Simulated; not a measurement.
# Ga2Nd2F2, LDA +U: a self-consistent calculation at fixed positions

Program: an electronic-structure code (development build), plane waves with its own PAW datasets. The cell is a known structure type with other elements put in, at an estimated volume. It was generated, and needn't be a real material.

## Input

Lengths are in Å, energies in eV and positions fractional. Keys for the starting density, mixing and convergence are left out.

```yaml
crystal:
  lattice:
    - [2.132661, 3.693868, 0.0]
    - [-2.132661, 3.693868, 0.0]
    - [0.0, -2.462579, 7.064784]
  atoms:
    - { symbol: Ga, position: [0.1218, 0.1218, 0.3654] }
    - { symbol: Ga, position: [0.8782, 0.8782, 0.6346] }
    - { symbol: Nd, position: [0.2424, 0.2424, 0.7272], spin: 3.0 }
    - { symbol: Nd, position: [0.7576, 0.7576, 0.2728], spin: -3.0 }
    - { symbol: F, position: [0.3701, 0.3701, 0.1103] }
    - { symbol: F, position: [0.6299, 0.6299, 0.8897] }
kpoints:
  mp_grid: { grid: [5, 5, 3], shift: [0.5, 0.5, 0.5] }
magnetization:
  spin_polarized: true
scf:
  occupations: { method: fermi_dirac, width: 0.0174 }
hamiltonian:
  pseudopotentials: { kind: paw }
  xc: lda
  hubbard:
    projectors: all-electron-ortho-atomic
    sites: [{ species: Nd, l: f, u_eff: 5.59 }]
    double_counting: amf
basis:
  ecutwfc: 420
```

## Result

- Free energy: -23298.2861 eV per cell, -3883.0477 eV per atom (its zero depends on the PAW datasets)
- Energy extrapolated to zero smearing: -23298.2840 eV per cell
- Valence electrons: 68
- k-points at the start of the run: 38 (the crystal's symmetry wasn't imposed)
- Spin: collinear
- Total spin moment of the cell: about 0.0 μB

Electrons near each atom are the smooth valence density's integral over a sphere (radii in Å: Ga 1.40, Nd 1.40, F 0.96). The spheres may overlap, only waves up to 11 Å⁻¹ are summed, and the values aren't ionic charges. The spin moments are the program's own, from other spheres that don't overlap.

| Atom | Electrons | Spin moment, μB |
|---|---|---|
| Ga 1 | 12.55 | 0.00 |
| Ga 2 | 12.55 | 0.00 |
| Nd 3 | 11.83 | 0.92 |
| Nd 4 | 11.83 | -0.92 |
| F 5 | 6.62 | 0.00 |
| F 6 | 6.62 | 0.00 |

Long-wave Fourier components of the smooth valence density, as its integral over the cell times exp(-iG·r), in electrons:

| h k l | d, Å | Re | Im |
|---|---|---|---|
| 0 0 1 | 7.065 | -9.11 | 0.00 |
| 0 1 0 | 3.639 | 7.16 | 0.00 |
| 1 0 0 | 3.639 | 7.17 | 0.00 |
| 1 1 -1 | 3.639 | 7.16 | 0.00 |
| 0 0 2 | 3.532 | -15.0 | 0.00 |
| 0 1 -1 | 3.488 | -15.4 | 0.00 |
| 1 0 -1 | 3.488 | -15.4 | 0.00 |
| 1 1 0 | 3.488 | -15.4 | 0.00 |
| 0 1 1 | 3.030 | -16.2 | 0.00 |
| 1 0 1 | 3.030 | -16.2 | 0.00 |
| 1 1 -2 | 3.030 | -16.1 | 0.00 |
| 0 1 -2 | 2.785 | -4.47 | 0.00 |
| 1 0 -2 | 2.785 | -4.48 | 0.00 |
| 1 1 1 | 2.785 | -4.47 | 0.00 |

This state isn't known to be the ground state. An open f shell has many self-consistent states, and a run often ends in a higher one.
